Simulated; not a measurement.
# H4Ca8N4, r2SCAN: a self-consistent calculation at fixed positions

Program: an electronic-structure code (development build), plane waves with its own PAW datasets. The cell is a slab in vacuum. It was generated, and needn't be a real material.

## Input

Lengths are in Å, energies in eV and positions fractional. Keys for the starting density, mixing and convergence are left out.

```yaml
crystal:
  lattice:
    - [6.819753, 0.0, 0.0]
    - [-3.619009, -6.39288, 0.0]
    - [0.0, 0.0, 18.98792]
  atoms:
    - { symbol: H, position: [0.049482, 0.959031, 0.04012] }
    - { symbol: H, position: [0.223628, 0.29574, 0.197975] }
    - { symbol: H, position: [0.547528, 0.4706, 0.040411] }
    - { symbol: H, position: [0.045429, 0.456426, 0.043239] }
    - { symbol: Ca, position: [0.378813, 0.629647, 0.11974] }
    - { symbol: Ca, position: [0.879391, 0.636743, 0.121722] }
    - { symbol: Ca, position: [0.883795, 0.12544, 0.120272] }
    - { symbol: Ca, position: [0.074738, 0.484858, 0.27528] }
    - { symbol: Ca, position: [0.564862, 0.965977, 0.272344] }
    - { symbol: Ca, position: [0.068304, 0.966342, 0.272193] }
    - { symbol: Ca, position: [0.394133, 0.133688, 0.116915] }
    - { symbol: Ca, position: [0.576014, 0.47979, 0.277672] }
    - { symbol: "N", position: [0.730427, 0.305528, 0.196579] }
    - { symbol: "N", position: [0.540564, 0.959652, 0.038817] }
    - { symbol: "N", position: [0.224747, 0.799843, 0.19703] }
    - { symbol: "N", position: [0.726523, 0.806313, 0.198284] }
kpoints:
  mp_grid: { grid: [3, 3, 1], shift: [0.5, 0.5, 0.0] }
magnetization:
  spin_polarized: false
scf:
  occupations: { method: fermi_dirac }
  lower_state_search: "off"
hamiltonian:
  pseudopotentials: { kind: paw }
  xc: r2scan
basis:
  ecutwfc: 500
```

## Result

- Free energy: -16178.6687 eV per cell, -1011.1668 eV per atom (its zero depends on the PAW datasets)
- Energy extrapolated to zero smearing: -16178.4418 eV per cell
- Valence electrons: 104
- k-points at the start of the run: 5
- Spin: not polarised

Electrons near each atom are the smooth valence density's integral over a sphere (radii in Å: H 0.66, Ca 1.40, N 1.02). The spheres may overlap, only waves up to 11 Å⁻¹ are summed, and the values aren't ionic charges.

| Atom | Electrons |
|---|---|
| H 1 | 0.58 |
| H 2 | 0.65 |
| H 3 | 0.59 |
| H 4 | 0.59 |
| Ca 5 | 8.45 |
| Ca 6 | 8.46 |
| Ca 7 | 8.45 |
| Ca 8 | 8.45 |
| Ca 9 | 8.53 |
| Ca 10 | 8.49 |
| Ca 11 | 8.45 |
| Ca 12 | 8.43 |
| N 13 | 4.66 |
| N 14 | 4.35 |
| N 15 | 4.69 |
| N 16 | 4.70 |

Long-wave Fourier components of the smooth valence density, as the integral over the cell of the density times exp(-iG·r), in electrons:

| h k l | d, Å | Re | Im |
|---|---|---|---|
| 0 0 1 | 18.988 | 35.8 | -82.2 |
| 0 0 2 | 9.494 | -37.9 | -39.2 |
| 0 1 0 | 6.393 | 4.81 | 6.66 |
| 0 0 3 | 6.329 | -13.9 | 7.62 |
| 1 -1 0 | 6.098 | -6.79 | -0.25 |
| 0 1 1 | 6.059 | 10.3 | 0.17 |
| 0 1 -1 | 6.059 | -1.09 | 3.94 |
| 1 0 0 | 5.935 | -4.30 | 5.02 |
| 1 -1 1 | 5.806 | -5.69 | 5.44 |
| 1 -1 -1 | 5.806 | -2.79 | -2.97 |
| 1 0 1 | 5.665 | 0.31 | 3.54 |
| 1 0 -1 | 5.665 | -7.95 | 1.01 |
| 0 1 2 | 5.303 | 4.87 | -7.34 |
| 0 1 -2 | 5.303 | -0.29 | -0.56 |

This state isn't known to be the ground state.
